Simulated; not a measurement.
# Pt8Na4, r2SCAN: a self-consistent calculation at fixed positions

Program: an electronic-structure code (development build), plane waves with its own PAW datasets. The cell is a slab in vacuum. It was generated, and needn't be a real material.

## Input

Lengths are in Å, energies in eV and positions fractional. Keys for the starting density, mixing and convergence are left out.

```yaml
crystal:
  lattice:
    - [5.255295, 0.0, 0.0]
    - [0.102439, 5.37885, 0.0]
    - [0.0, 0.0, 23.50088242]
  atoms:
    - { symbol: Pt, position: [0.083912, 0.953813, 0.48025683] }
    - { symbol: Pt, position: [0.604737, 0.48513, 0.63831145] }
    - { symbol: Pt, position: [0.330675, 0.715365, 0.39939968] }
    - { symbol: Pt, position: [0.860551, 0.219272, 0.55643341] }
    - { symbol: Pt, position: [0.089548, 0.450955, 0.47549135] }
    - { symbol: Pt, position: [0.612079, 0.963347, 0.63401133] }
    - { symbol: Pt, position: [0.809872, 0.678749, 0.39963335] }
    - { symbol: Pt, position: [0.340331, 0.21502, 0.56210723] }
    - { symbol: Na, position: [0.056075, 0.180843, 0.36168855] }
    - { symbol: Na, position: [0.582686, 0.708436, 0.51697077] }
    - { symbol: Na, position: [0.567015, 0.193898, 0.43954424] }
    - { symbol: Na, position: [0.095698, 0.705039, 0.60102487] }
kpoints:
  mp_grid: { grid: [4, 4, 1], shift: [0.0, 0.5, 0.0] }
magnetization:
  spin_polarized: false
scf:
  occupations: { method: fermi_dirac }
  lower_state_search: "off"
hamiltonian:
  pseudopotentials: { kind: paw }
  xc: r2scan
efield:
  axis: 3
  dipole_correction: true
basis:
  ecutwfc: 500
```

## Result

- Free energy: -106248.5775 eV per cell, -8854.0481 eV per atom (its zero depends on the PAW datasets)
- Energy extrapolated to zero smearing: -106248.4788 eV per cell
- Valence electrons: 180
- k-points at the start of the run: 8
- Spin: not polarised

Electrons near each atom are the smooth valence density's integral over a sphere (radii in Å: Pt 1.40, Na 1.40). The spheres may overlap, only waves up to 11 Å⁻¹ are summed, and the values aren't ionic charges.

| Atom | Electrons |
|---|---|
| Pt 1 | 17.06 |
| Pt 2 | 16.89 |
| Pt 3 | 17.03 |
| Pt 4 | 17.12 |
| Pt 5 | 17.10 |
| Pt 6 | 16.94 |
| Pt 7 | 16.99 |
| Pt 8 | 17.04 |
| Na 9 | 8.24 |
| Na 10 | 8.38 |
| Na 11 | 8.35 |
| Na 12 | 8.32 |

Long-wave Fourier components of the smooth valence density, as its integral over the cell times exp(-iG·r), in electrons:

| h k l | d, Å | Re | Im |
|---|---|---|---|
| 0 0 1 | 23.501 | -151 | 10.1 |
| 0 0 2 | 11.750 | 80.7 | -10.8 |
| 0 0 3 | 7.834 | -8.07 | 1.49 |
| 0 0 4 | 5.875 | -33.1 | 9.65 |
| 0 1 0 | 5.379 | -2.19 | 1.47 |
| 1 0 0 | 5.254 | 1.88 | 3.09 |
| 0 1 1 | 5.243 | 13.7 | 4.13 |
| 0 1 -1 | 5.243 | -11.5 | -1.83 |
| 1 0 1 | 5.128 | -20.5 | -18.0 |
| 1 0 -1 | 5.128 | 7.03 | 21.3 |
| 0 1 2 | 4.891 | -21.6 | -14.0 |
| 0 1 -2 | 4.891 | 24.6 | -1.42 |
| 1 0 2 | 4.797 | 34.6 | 12.9 |
| 1 0 -2 | 4.797 | -0.14 | -36.6 |

This state isn't known to be the ground state.
